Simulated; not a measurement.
# HoGa3, PBE: a self-consistent calculation at fixed positions

Program: an electronic-structure code (development build), plane waves with its own PAW datasets. The cell is a known structure type with other elements put in, at an estimated volume. It was generated, and needn't be a real material.

## Input

Lengths are in Å, energies in eV and positions fractional. Keys for the starting density, mixing and convergence are left out.

```yaml
crystal:
  lattice:
    - [4.207358, 0.0, 0.0]
    - [0.0, 4.207358, 0.0]
    - [0.0, 0.0, 4.207358]
  atoms:
    - { symbol: Ho, position: [0.0, 0.0, 0.0] }
    - { symbol: Ga, position: [0.0, 0.5, 0.5] }
    - { symbol: Ga, position: [0.5, 0.0, 0.5] }
    - { symbol: Ga, position: [0.5, 0.5, 0.0] }
kpoints:
  mp_grid: { grid: [4, 4, 4], shift: [0.5, 0.5, 0.5] }
magnetization:
  spin_polarized: false
scf:
  occupations: { method: fermi_dirac }
  lower_state_search: "off"
hamiltonian:
  pseudopotentials: { kind: paw }
  xc: pbe
basis:
  ecutwfc: 420
```

## Result

- Free energy: -22668.0928 eV per cell, -5667.0232 eV per atom (its zero depends on the PAW datasets)
- Energy extrapolated to zero smearing: -22667.7785 eV per cell
- Valence electrons: 60
- k-points at the start of the run: 4
- Spin: not polarised

Electrons near each atom are the smooth valence density's integral over a sphere (radii in Å: Ho 1.40, Ga 1.40). The spheres may overlap, only waves up to 11 Å⁻¹ are summed, and the values aren't ionic charges.

| Atom | Electrons |
|---|---|
| Ho 1 | 19.04 |
| Ga 2 | 11.99 |
| Ga 3 | 11.99 |
| Ga 4 | 11.99 |

Long-wave Fourier components of the smooth valence density, as its integral over the cell times exp(-iG·r), in electrons:

| h k l | d, Å | Re | Im |
|---|---|---|---|
| 0 0 1 | 4.207 | 5.86 | 0.00 |
| 0 1 0 | 4.207 | 5.86 | 0.00 |
| 1 0 0 | 4.207 | 5.86 | 0.00 |
| 0 1 1 | 2.975 | 4.41 | 0.00 |
| 0 1 -1 | 2.975 | 4.41 | 0.00 |
| 1 0 1 | 2.975 | 4.41 | 0.00 |
| 1 0 -1 | 2.975 | 4.41 | 0.00 |
| 1 1 0 | 2.975 | 4.41 | 0.00 |
| 1 -1 0 | 2.975 | 4.41 | 0.00 |
| 1 1 1 | 2.429 | 35.3 | 0.00 |
| 1 1 -1 | 2.429 | 35.3 | 0.00 |
| 1 -1 1 | 2.429 | 35.3 | 0.00 |
| 1 -1 -1 | 2.429 | 35.3 | 0.00 |
| 0 0 2 | 2.104 | 31.5 | 0.00 |

This state isn't known to be the ground state.
